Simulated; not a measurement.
# Nb6Sb2, PBE0: a self-consistent calculation at fixed positions

Program: an electronic-structure code (development build), plane waves with its own PAW datasets. The cell matches entry 1538075 of the Crystallography Open Database, at 1.027 times its volume per atom.

## Input

Lengths are in Å, energies in eV and positions fractional. Keys for the starting density, mixing and convergence are left out.

```yaml
crystal:
  lattice:
    - [5.311628, 0.0, 0.0]
    - [0.0, 5.311628, 0.0]
    - [0.0, 0.0, 5.311628]
  atoms:
    - { symbol: Nb, position: [0.25, 0.0, 0.5] }
    - { symbol: Nb, position: [0.5, 0.75, 0.0] }
    - { symbol: Nb, position: [0.75, 0.0, 0.5] }
    - { symbol: Nb, position: [0.5, 0.25, 0.0] }
    - { symbol: Nb, position: [0.0, 0.5, 0.75] }
    - { symbol: Nb, position: [0.0, 0.5, 0.25] }
    - { symbol: Sb, position: [0.0, 0.0, 0.0] }
    - { symbol: Sb, position: [0.5, 0.5, 0.5] }
kpoints:
  mp_grid: { grid: [2, 2, 2], shift: [0, 0, 0] }
magnetization:
  spin_polarized: false
scf:
  occupations: { method: methfessel_paxton, width: 0.0121 }
hamiltonian:
  pseudopotentials: { kind: paw }
  xc: pbe0
basis:
  ecutwfc: 420
```

## Result

The hybrid ran on the mesh above. Its free energy and density were then corrected to a 4×4×4 mesh, by adding the change that a PBE run showed between the two meshes.

- Free energy: -40302.5586 eV per cell, -5037.8198 eV per atom (its zero depends on the PAW datasets)
- Valence electrons: 108
- k-points at the start of the run: 4
- Spin: not polarised

Electrons near each atom are the smooth valence density's integral over a sphere (radii in Å: Nb 1.40, Sb 1.40). The spheres may overlap, only waves up to 11 Å⁻¹ are summed, and the values aren't ionic charges.

| Atom | Electrons |
|---|---|
| Nb 1 | 11.40 |
| Nb 2 | 11.40 |
| Nb 3 | 11.40 |
| Nb 4 | 11.40 |
| Nb 5 | 11.40 |
| Nb 6 | 11.40 |
| Sb 7 | 13.36 |
| Sb 8 | 13.36 |

Long-wave Fourier components of the smooth valence density, as its integral over the cell times exp(-iG·r), in electrons:

| h k l | d, Å | Re | Im |
|---|---|---|---|
| 0 1 1 | 3.756 | 3.97 | 0.00 |
| 0 1 -1 | 3.756 | 3.97 | 0.00 |
| 1 0 1 | 3.756 | 3.97 | 0.00 |
| 1 0 -1 | 3.756 | 3.97 | 0.00 |
| 1 1 0 | 3.756 | 3.97 | 0.00 |
| 1 -1 0 | 3.756 | 3.97 | 0.00 |
| 0 0 2 | 2.656 | 27.7 | 0.00 |
| 0 2 0 | 2.656 | 27.7 | 0.00 |
| 2 0 0 | 2.656 | 27.7 | 0.00 |
| 0 1 2 | 2.375 | 19.6 | 0.00 |
| 0 1 -2 | 2.375 | 19.6 | 0.00 |
| 0 2 1 | 2.375 | -19.6 | 0.00 |
| 0 2 -1 | 2.375 | -19.6 | 0.00 |
| 1 0 2 | 2.375 | -19.6 | 0.00 |

This state isn't known to be the ground state.
